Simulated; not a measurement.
# Y7Mn16, r2SCAN: a self-consistent calculation at fixed positions

Program: an electronic-structure code (development build), plane waves with its own PAW datasets. The cell is a crystal's, with a point defect. It was generated, and needn't be a real material.

## Input

Lengths are in Å, energies in eV and positions fractional. Keys for the starting density, mixing and convergence are left out.

```yaml
crystal:
  lattice:
    - [-7.497754, 3.792602, 3.752878]
    - [3.810915, -3.823688, 7.660919]
    - [3.814446, 3.891567, 0.032174]
  atoms:
    - { symbol: "Y", position: [0.969048, 0.016739, 0.015099] }
    - { symbol: "Y", position: [0.029089, 0.498205, 0.515515] }
    - { symbol: "Y", position: [0.479821, 0.258245, 0.735239] }
    - { symbol: "Y", position: [0.12801, 0.200613, 0.57671] }
    - { symbol: "Y", position: [0.138837, 0.675345, 0.063613] }
    - { symbol: "Y", position: [0.622017, 0.938306, 0.804188] }
    - { symbol: "Y", position: [0.605726, 0.438634, 0.316878] }
    - { symbol: Mn, position: [0.310228, 0.477506, 0.404363] }
    - { symbol: Mn, position: [0.323342, 0.983129, 0.845232] }
    - { symbol: Mn, position: [0.80351, 0.227277, 0.668424] }
    - { symbol: Mn, position: [0.831976, 0.694322, 0.152992] }
    - { symbol: Mn, position: [0.06355, 0.343927, 0.018478] }
    - { symbol: Mn, position: [0.066683, 0.856437, 0.550448] }
    - { symbol: Mn, position: [0.550414, 0.610017, 0.766135] }
    - { symbol: Mn, position: [0.586592, 0.109943, 0.272201] }
    - { symbol: Mn, position: [0.305811, 0.453701, 0.912479] }
    - { symbol: Mn, position: [0.28848, 0.999444, 0.409065] }
    - { symbol: Mn, position: [0.83049, 0.206886, 0.175161] }
    - { symbol: Mn, position: [0.811306, 0.69887, 0.635282] }
    - { symbol: Mn, position: [0.273254, 0.715464, 0.634999] }
    - { symbol: Mn, position: [0.309963, 0.223861, 0.133759] }
    - { symbol: Mn, position: [0.796585, 0.960575, 0.375063] }
    - { symbol: Mn, position: [0.812554, 0.499573, 0.875857] }
kpoints:
  mp_grid: { grid: [2, 2, 4], shift: [0.0, 0.5, 0.5] }
magnetization:
  spin_polarized: false
scf:
  occupations: { method: fermi_dirac, width: 0.022 }
  lower_state_search: "off"
hamiltonian:
  pseudopotentials: { kind: paw }
  xc: r2scan
basis:
  ecutwfc: 500
```

## Result

- Free energy: -89457.9350 eV per cell, -3889.4754 eV per atom (its zero depends on the PAW datasets)
- Energy extrapolated to zero smearing: -89457.9059 eV per cell
- Valence electrons: 317
- k-points at the start of the run: 8
- Spin: not polarised

Electrons near each atom are the smooth valence density's integral over a sphere (radii in Å: Y 1.40, Mn 1.40). The spheres may overlap, only waves up to 11 Å⁻¹ are summed, and the values aren't ionic charges.

| Atom | Electrons |
|---|---|
| Y 1 | 8.97 |
| Y 2 | 9.01 |
| Y 3 | 8.96 |
| Y 4 | 9.00 |
| Y 5 | 8.88 |
| Y 6 | 8.85 |
| Y 7 | 8.86 |
| Mn 8 | 14.45 |
| Mn 9 | 14.46 |
| Mn 10 | 14.34 |
| Mn 11 | 14.37 |
| Mn 12 | 14.48 |
| Mn 13 | 14.42 |
| Mn 14 | 14.23 |
| Mn 15 | 14.36 |
| Mn 16 | 14.54 |
| Mn 17 | 14.45 |
| Mn 18 | 14.49 |
| Mn 19 | 14.43 |
| Mn 20 | 14.44 |
| Mn 21 | 14.47 |
| Mn 22 | 14.34 |
| Mn 23 | 14.55 |

Long-wave Fourier components of the smooth valence density, as its integral over the cell times exp(-iG·r), in electrons:

| h k l | d, Å | Re | Im |
|---|---|---|---|
| 0 1 0 | 9.230 | -5.25 | -14.6 |
| 1 0 0 | 8.717 | 14.7 | -4.69 |
| 1 -1 0 | 6.969 | 4.02 | -7.47 |
| 1 1 0 | 5.852 | -6.19 | 15.3 |
| 0 0 1 | 5.235 | -5.91 | 13.8 |
| 1 0 -1 | 5.166 | -5.92 | 12.7 |
| 0 1 -1 | 4.654 | 9.07 | -3.04 |
| 0 2 0 | 4.615 | 9.97 | -17.6 |
| 1 -1 -1 | 4.614 | -0.02 | 13.3 |
| 0 1 1 | 4.459 | -46.4 | -43.3 |
| 1 1 -1 | 4.409 | -61.2 | -23.1 |
| 1 -2 0 | 4.407 | -50.4 | -32.5 |
| 2 0 0 | 4.359 | -54.7 | 34.0 |
| 2 -1 0 | 4.235 | -7.45 | 5.69 |

This state isn't known to be the ground state.
